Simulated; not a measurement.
# HgC4F6, a composed functional: a self-consistent calculation at fixed positions

Program: an electronic-structure code (development build), plane waves with its own PAW datasets. The cell is strained, with displaced atoms. It was generated, and needn't be a real material.

## Input

Lengths are in Å, energies in eV and positions fractional. Keys for the starting density, mixing and convergence are left out.

```yaml
crystal:
  lattice:
    - [4.970471, 0.01845, -0.01167]
    - [-1.676017, 5.553087, -0.004182]
    - [-2.143396, -2.387612, 5.651588]
  atoms:
    - { symbol: Hg, position: [0.99756, 0.992414, 0.993982] }
    - { symbol: C, position: [0.220543, 0.128922, 0.802277] }
    - { symbol: C, position: [0.804201, 0.853336, 0.176841] }
    - { symbol: F, position: [0.382535, 0.009447, 0.718725] }
    - { symbol: F, position: [0.606738, 0.98042, 0.26639] }
    - { symbol: C, position: [0.181901, 0.315425, 0.716408] }
    - { symbol: C, position: [0.805028, 0.671327, 0.257705] }
    - { symbol: F, position: [0.322518, 0.397989, 0.603656] }
    - { symbol: F, position: [0.684244, 0.602952, 0.402408] }
    - { symbol: F, position: [0.028987, 0.462195, 0.782673] }
    - { symbol: F, position: [0.96004, 0.539681, 0.207063] }
kpoints:
  mp_grid: { grid: [4, 4, 3], shift: [0.0, 0.5, 0.5] }
magnetization:
  spin_polarized: false
scf:
  occupations: { method: gaussian, width: 0.071 }
  lower_state_search: "off"
hamiltonian:
  pseudopotentials: { kind: paw }
  xc:
    exchange: { pbe: { weight: 1.0, kappa: 1.24, mu: 0.1026 } }
    correlation: { pbe: { weight: 1.0, beta: 0.0357 } }
basis:
  ecutwfc: 420
```

## Result

- Free energy: -19418.0956 eV per cell, -1765.2814 eV per atom (its zero depends on the PAW datasets)
- Energy extrapolated to zero smearing: -19418.0956 eV per cell
- Valence electrons: 78
- k-points at the start of the run: 24
- Spin: not polarised

Electrons near each atom are the smooth valence density's integral over a sphere (radii in Å: Hg 1.40, C 1.06, F 0.96). The spheres may overlap, only waves up to 11 Å⁻¹ are summed, and the values aren't ionic charges.

| Atom | Electrons |
|---|---|
| Hg 1 | 18.86 |
| C 2 | 4.70 |
| C 3 | 4.47 |
| F 4 | 6.82 |
| F 5 | 6.66 |
| C 6 | 5.51 |
| C 7 | 5.58 |
| F 8 | 6.92 |
| F 9 | 6.80 |
| F 10 | 6.80 |
| F 11 | 6.90 |

Long-wave Fourier components of the smooth valence density, as its integral over the cell times exp(-iG·r), in electrons:

| h k l | d, Å | Re | Im |
|---|---|---|---|
| 0 0 1 | 5.643 | 9.56 | 0.93 |
| 0 1 0 | 5.120 | 8.40 | 1.43 |
| 0 1 -1 | 4.846 | 3.09 | 0.77 |
| 1 0 -1 | 4.488 | -3.24 | 0.52 |
| 1 0 0 | 4.280 | 16.6 | 0.45 |
| 1 -1 0 | 4.242 | 15.8 | -1.82 |
| 1 -1 -1 | 3.590 | 7.84 | -0.93 |
| 1 -1 1 | 3.222 | 4.08 | -0.12 |
| 0 1 1 | 3.219 | 32.4 | 1.87 |
| 1 1 -1 | 3.195 | 9.47 | 0.60 |
| 1 0 -2 | 3.050 | 15.4 | 0.00 |
| 0 1 -2 | 3.018 | 12.2 | -0.14 |
| 1 0 1 | 2.859 | 41.1 | 1.57 |
| 0 0 2 | 2.821 | -10.7 | -1.73 |

This state isn't known to be the ground state.
